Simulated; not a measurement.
# ReBa2O6Ca, PBE: a self-consistent calculation at fixed positions

Program: an electronic-structure code (development build), plane waves with its own PAW datasets. The cell is strained, with displaced atoms. It was generated, and needn't be a real material.

## Input

Lengths are in Å, energies in eV and positions fractional. Keys for the starting density, mixing and convergence are left out.

```yaml
crystal:
  lattice:
    - [-0.02925, 5.885161, 0.004181]
    - [6.05695, -0.02925, 0.03341]
    - [2.990122, 2.924986, -4.126104]
  atoms:
    - { symbol: Re, position: [0.960429, 0.981689, 0.001333] }
    - { symbol: Ba, position: [0.748109, 0.245851, 0.486725] }
    - { symbol: Ba, position: [0.238323, 0.77104, 0.455633] }
    - { symbol: O, position: [0.205939, 0.174869, 0.007054] }
    - { symbol: O, position: [0.24162, 0.775281, 0.966185] }
    - { symbol: O, position: [0.700177, 0.74685, 0.08301] }
    - { symbol: O, position: [0.809985, 0.276145, 0.983793] }
    - { symbol: O, position: [0.207223, 0.208987, 0.574157] }
    - { symbol: O, position: [0.808142, 0.784234, 0.424923] }
    - { symbol: Ca, position: [0.520708, 0.500591, 0.997882] }
kpoints:
  mp_grid: { grid: [4, 4, 4], shift: [0.0, 0.5, 0.5] }
magnetization:
  spin_polarized: false
scf:
  occupations: { method: fermi_dirac }
  lower_state_search: "off"
hamiltonian:
  pseudopotentials: { kind: paw }
  xc: pbe
basis:
  ecutwfc: 420
```

## Result

- Free energy: -27996.5351 eV per cell, -2799.6535 eV per atom (its zero depends on the PAW datasets)
- Energy extrapolated to zero smearing: -27996.4592 eV per cell
- Valence electrons: 81
- k-points at the start of the run: 32
- Spin: not polarised

Electrons near each atom are the smooth valence density's integral over a sphere (radii in Å: Re 1.40, Ba 1.40, O 0.95, Ca 1.40). The spheres may overlap, only waves up to 11 Å⁻¹ are summed, and the values aren't ionic charges.

| Atom | Electrons |
|---|---|
| Re 1 | 15.42 |
| Ba 2 | 7.37 |
| Ba 3 | 7.42 |
| O 4 | 5.76 |
| O 5 | 5.64 |
| O 6 | 5.86 |
| O 7 | 5.71 |
| O 8 | 5.80 |
| O 9 | 5.83 |
| Ca 10 | 8.73 |

Long-wave Fourier components of the smooth valence density, as the integral over the cell of the density times exp(-iG·r), in electrons:

| h k l | d, Å | Re | Im |
|---|---|---|---|
| 0 1 0 | 4.917 | 9.59 | 1.93 |
| 0 1 1 | 4.864 | 10.7 | 0.95 |
| 1 0 0 | 4.802 | 9.31 | 2.99 |
| 1 0 1 | 4.795 | 8.82 | 3.01 |
| 1 -1 0 | 4.242 | 16.8 | -0.80 |
| 1 1 1 | 4.200 | 17.4 | -3.48 |
| 0 0 1 | 4.145 | 17.7 | -3.17 |
| 0 2 1 | 3.028 | 13.7 | 2.77 |
| 1 -1 1 | 2.974 | 11.6 | -0.76 |
| 1 1 0 | 2.963 | 12.8 | -5.16 |
| 1 -1 -1 | 2.954 | 11.1 | 4.34 |
| 2 0 1 | 2.942 | 11.1 | 1.87 |
| 1 1 2 | 2.937 | 12.2 | 4.58 |
| 1 -2 0 | 2.577 | 4.14 | -0.51 |

This state isn't known to be the ground state.
